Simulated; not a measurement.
# Er2P2, PBEsol +U: a self-consistent calculation at fixed positions

Program: an electronic-structure code (development build), plane waves with its own PAW datasets. The cell is a known structure type with other elements put in, at an estimated volume. It was generated, and needn't be a real material.

## Input

Lengths are in Å, energies in eV and positions fractional. Keys for the starting density, mixing and convergence are left out.

```yaml
crystal:
  lattice:
    - [5.72821387, 2.86410694, 2.86410694]
    - [2.86410694, 5.72821387, 2.86410694]
    - [2.86410694, 2.86410694, 5.72821387]
  atoms:
    - { symbol: Er, position: [0.0, 0.0, 0.0], spin: 3.0 }
    - { symbol: Er, position: [0.5, 0.5, 0.5], spin: 3.0 }
    - { symbol: P, position: [0.25, 0.25, 0.25] }
    - { symbol: P, position: [0.75, 0.75, 0.75] }
kpoints:
  mp_grid: { grid: [5, 5, 5], shift: [0.5, 0.5, 0.5] }
magnetization:
  spin_polarized: true
scf:
  occupations: { method: gaussian, width: 0.0256 }
hamiltonian:
  pseudopotentials: { kind: paw }
  xc: pbesol
  hubbard:
    projectors: all-electron-ortho-atomic
    sites: [{ species: Er, l: f, u_eff: 5.54 }]
basis:
  ecutwfc: 420
```

## Result

- Free energy: -25431.5284 eV per cell, -6357.8821 eV per atom (its zero depends on the PAW datasets)
- Energy extrapolated to zero smearing: -25431.5282 eV per cell
- Valence electrons: 54
- k-points at the start of the run: 63 (the crystal's symmetry wasn't imposed)
- Spin: collinear
- Total spin moment of the cell: about 6.0 μB

Electrons near each atom are the smooth valence density's integral over a sphere (radii in Å: Er 1.40, P 1.39). The spheres may overlap, only waves up to 11 Å⁻¹ are summed, and the values aren't ionic charges. The spin moments are the program's own, from other spheres that don't overlap.

| Atom | Electrons | Spin moment, μB |
|---|---|---|
| Er 1 | 19.77 | 2.99 |
| Er 2 | 19.77 | 2.99 |
| P 3 | 4.55 | -0.02 |
| P 4 | 4.55 | -0.02 |

Long-wave Fourier components of the smooth valence density, as its integral over the cell times exp(-iG·r), in electrons:

| h k l | d, Å | Re | Im |
|---|---|---|---|
| 2 2 2 | 3.307 | 26.0 | 0.00 |
| 0 1 1 | 3.307 | 26.0 | 0.00 |
| 1 1 0 | 3.307 | 26.0 | 0.00 |
| 1 0 1 | 3.307 | 26.0 | 0.00 |
| 1 2 1 | 2.864 | 31.0 | 0.00 |
| 1 1 2 | 2.864 | 31.0 | 0.00 |
| 2 1 1 | 2.864 | 31.0 | 0.00 |
| 3 3 2 | 2.025 | 21.1 | 0.00 |
| 2 3 3 | 2.025 | 21.1 | 0.00 |
| 3 2 3 | 2.025 | 21.1 | 0.00 |
| 0 1 -1 | 2.025 | 21.1 | 0.00 |
| 1 0 -1 | 2.025 | 21.1 | 0.00 |
| 1 -1 0 | 2.025 | 21.1 | 0.00 |
| 3 4 3 | 1.727 | 16.9 | 0.00 |

This state isn't known to be the ground state. An open f shell has many self-consistent states, and a run often ends in a higher one.
